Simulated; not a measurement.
# F6Be3, PBE: a self-consistent calculation at fixed positions

Program: an electronic-structure code (development build), plane waves with its own PAW datasets. The cell is disordered. It was generated, and needn't be a real material.

## Input

Lengths are in Å, energies in eV and positions fractional. Keys for the starting density, mixing and convergence are left out.

```yaml
crystal:
  lattice:
    - [4.609156, 0.500792, -0.311146]
    - [0.491319, 5.017589, 0.517406]
    - [0.159705, -0.464747, 4.765056]
  atoms:
    - { symbol: F, position: [0.360479, 0.707885, 0.500843] }
    - { symbol: F, position: [0.279027, 0.596902, 0.014219] }
    - { symbol: F, position: [0.381151, 0.10048, 0.398251] }
    - { symbol: F, position: [0.878199, 0.638769, 0.19909] }
    - { symbol: F, position: [0.802345, 0.910719, 0.525585] }
    - { symbol: F, position: [0.608422, 0.38631, 0.298184] }
    - { symbol: Be, position: [0.020256, 0.043998, 0.07791] }
    - { symbol: Be, position: [0.970518, 0.435665, 0.656407] }
    - { symbol: Be, position: [0.495043, 0.162987, 0.864144] }
kpoints:
  mp_grid: { grid: [4, 4, 4], shift: [0.0, 0.5, 0.0] }
magnetization:
  spin_polarized: false
scf:
  occupations: { method: fermi_dirac }
  lower_state_search: "off"
hamiltonian:
  pseudopotentials: { kind: paw }
  xc: pbe
basis:
  ecutwfc: 420
```

## Result

- Free energy: -5113.0781 eV per cell, -568.1198 eV per atom (its zero depends on the PAW datasets)
- Energy extrapolated to zero smearing: -5112.9597 eV per cell
- Valence electrons: 48
- k-points at the start of the run: 32
- Spin: not polarised

Electrons near each atom are the smooth valence density's integral over a sphere (radii in Å: F 0.96, Be 1.31). The spheres may overlap, only waves up to 11 Å⁻¹ are summed, and the values aren't ionic charges.

| Atom | Electrons |
|---|---|
| F 1 | 6.49 |
| F 2 | 6.54 |
| F 3 | 6.52 |
| F 4 | 6.51 |
| F 5 | 6.55 |
| F 6 | 6.49 |
| Be 7 | 0.97 |
| Be 8 | 0.81 |
| Be 9 | 0.94 |

Long-wave Fourier components of the smooth valence density, as its integral over the cell times exp(-iG·r), in electrons:

| h k l | d, Å | Re | Im |
|---|---|---|---|
| 0 1 0 | 4.969 | -4.72 | 8.81 |
| 0 0 1 | 4.785 | -10.4 | -14.3 |
| 1 0 0 | 4.552 | -7.20 | -1.09 |
| 1 1 0 | 3.743 | 2.27 | 7.58 |
| 0 1 1 | 3.478 | -12.3 | 5.35 |
| 0 1 -1 | 3.417 | -9.75 | -6.36 |
| 1 0 -1 | 3.377 | 3.23 | -6.51 |
| 1 0 1 | 3.224 | 10.1 | -0.24 |
| 1 -1 0 | 3.069 | -0.94 | -3.13 |
| 1 1 -1 | 2.985 | 1.58 | -0.86 |
| 1 1 1 | 2.913 | 1.12 | 3.79 |
| 1 -1 -1 | 2.635 | 10.3 | 1.05 |
| 1 -1 1 | 2.535 | -14.4 | 1.27 |
| 0 2 0 | 2.485 | 0.72 | -7.40 |

This state isn't known to be the ground state.
